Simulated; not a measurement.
# SCu3Te, PBE: a self-consistent calculation at fixed positions

Program: an electronic-structure code (development build), plane waves with its own PAW datasets. The system is an isolated atom, molecule or cluster in a periodic box.

## Input

Lengths are in Å, energies in eV and positions fractional. Keys for the starting density, mixing and convergence are left out.

```yaml
crystal:
  lattice:
    - [12.16324, 0.0, 0.0]
    - [0.0, 12.16324, 0.0]
    - [0.0, 0.0, 12.16324]
  atoms:
    - { symbol: S, position: [0.5, 0.5, 0.5] }
    - { symbol: Cu, position: [0.519389187, 0.488805635, 0.303792006], spin: 1 }
    - { symbol: Cu, position: [0.343374899, 0.438182152, 0.593795988], spin: 1 }
    - { symbol: Cu, position: [0.475223217, 0.666550389, 0.593795988], spin: 1 }
    - { symbol: Te, position: [0.651237505, 0.41268289, 0.597336937] }
kpoints:
  mp_grid: { grid: [1, 1, 1], shift: [0.0, 0.0, 0.0] }
magnetization:
  spin_polarized: true
scf:
  occupations: { method: cold, width: 0.0357 }
hamiltonian:
  pseudopotentials: { kind: paw }
  xc: pbe
basis:
  ecutwfc: 420
```

## Result

- Free energy: -27749.6651 eV per cell, -5549.9330 eV per atom (its zero depends on the PAW datasets)
- Energy extrapolated to zero smearing: -27749.6650 eV per cell
- Valence electrons: 79
- k-points at the start of the run: 1
- Spin: collinear
- Total spin moment of the cell: about 0.9 μB

Electrons near each atom are the smooth valence density's integral over a sphere (radii in Å: S 1.32, Cu 1.40, Te 1.40). The spheres may overlap, only waves up to 11 Å⁻¹ are summed, and the values aren't ionic charges. The spin moments are the program's own, from other spheres that don't overlap.

| Atom | Electrons | Spin moment, μB |
|---|---|---|
| S 1 | 5.27 | 0.01 |
| Cu 2 | 18.02 | 0.10 |
| Cu 3 | 18.06 | 0.07 |
| Cu 4 | 18.06 | 0.07 |
| Te 5 | 14.04 | -0.04 |

Long-wave Fourier components of the smooth valence density, as its integral over the cell times exp(-iG·r), in electrons:

| h k l | d, Å | Re | Im |
|---|---|---|---|
| 0 0 1 | 12.163 | -55.5 | 12.0 |
| 0 1 0 | 12.163 | -64.0 | -0.35 |
| 1 0 0 | 12.163 | -61.8 | -3.39 |
| 0 1 1 | 8.601 | 41.9 | -5.21 |
| 0 1 -1 | 8.601 | 45.2 | 4.06 |
| 1 0 1 | 8.601 | 47.0 | 0.68 |
| 1 0 -1 | 8.601 | 36.8 | 7.80 |
| 1 1 0 | 8.601 | 52.5 | -3.01 |
| 1 -1 0 | 8.601 | 46.0 | 8.74 |
| 1 1 1 | 7.022 | -34.0 | 0.88 |
| 1 1 -1 | 7.022 | -34.5 | 2.83 |
| 1 -1 1 | 7.022 | -39.2 | -13.4 |
| 1 -1 -1 | 7.022 | -19.8 | -5.19 |
| 0 0 2 | 6.082 | 9.49 | -34.3 |

This state isn't known to be the ground state.
